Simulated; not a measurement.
# Cs2AlF6, PBE: a self-consistent calculation at fixed positions

Program: an electronic-structure code (development build), plane waves with its own PAW datasets. The cell is a crystal's, with a point defect. It was generated, and needn't be a real material.

## Input

Lengths are in Å, energies in eV and positions fractional. Keys for the starting density, mixing and convergence are left out.

```yaml
crystal:
  lattice:
    - [-0.093636, 4.891388, 4.595575]
    - [4.820629, -0.076032, 4.577972]
    - [4.741693, 4.794848, 0.002904]
  atoms:
    - { symbol: Cs, position: [0.740565, 0.75705, 0.748331] }
    - { symbol: Cs, position: [0.241089, 0.254685, 0.262044] }
    - { symbol: Al, position: [0.499676, 0.501606, 0.502207] }
    - { symbol: F, position: [0.304139, 0.697767, 0.684894] }
    - { symbol: F, position: [0.690711, 0.316437, 0.684304] }
    - { symbol: F, position: [0.695043, 0.308218, 0.31015] }
    - { symbol: F, position: [0.311963, 0.699979, 0.297648] }
    - { symbol: F, position: [0.684066, 0.695235, 0.315672] }
    - { symbol: F, position: [0.316793, 0.296428, 0.703227] }
kpoints:
  mp_grid: { grid: [3, 3, 4], shift: [0.0, 0.0, 0.0] }
magnetization:
  spin_polarized: false
scf:
  occupations: { method: fermi_dirac }
  lower_state_search: "off"
hamiltonian:
  pseudopotentials: { kind: paw }
  xc: pbe
total_charge: -1
basis:
  ecutwfc: 420
```

## Result

- Free energy: -16738.3953 eV per cell, -1859.8217 eV per atom (its zero depends on the PAW datasets)
- Energy extrapolated to zero smearing: -16738.3953 eV per cell
- Valence electrons: 64
- k-points at the start of the run: 19
- Spin: not polarised

Electrons near each atom are the smooth valence density's integral over a sphere (radii in Å: Cs 1.40, Al 1.40, F 0.96). The spheres may overlap, only waves up to 11 Å⁻¹ are summed, and the values aren't ionic charges.

| Atom | Electrons |
|---|---|
| Cs 1 | 6.70 |
| Cs 2 | 6.70 |
| Al 3 | 4.64 |
| F 4 | 6.74 |
| F 5 | 6.75 |
| F 6 | 6.74 |
| F 7 | 6.72 |
| F 8 | 6.78 |
| F 9 | 6.76 |

Long-wave Fourier components of the smooth valence density, as its integral over the cell times exp(-iG·r), in electrons:

| h k l | d, Å | Re | Im |
|---|---|---|---|
| 1 0 0 | 5.572 | -16.5 | 0.04 |
| 0 1 0 | 5.544 | -15.0 | 0.24 |
| 1 1 1 | 5.435 | -16.1 | 0.21 |
| 0 0 1 | 5.430 | -16.4 | -0.05 |
| 1 0 1 | 4.879 | 6.54 | -1.35 |
| 0 1 1 | 4.826 | 6.68 | 0.41 |
| 1 1 0 | 4.585 | 6.80 | -1.45 |
| 1 -1 0 | 3.494 | 2.32 | -0.18 |
| 1 1 2 | 3.372 | 2.61 | -2.08 |
| 2 1 1 | 3.348 | 2.84 | 0.75 |
| 0 1 -1 | 3.334 | 1.65 | -0.26 |
| 1 0 -1 | 3.329 | 2.40 | -0.47 |
| 1 2 1 | 3.319 | 1.90 | -0.77 |
| 2 0 1 | 2.955 | 1.57 | 0.70 |

This state isn't known to be the ground state.
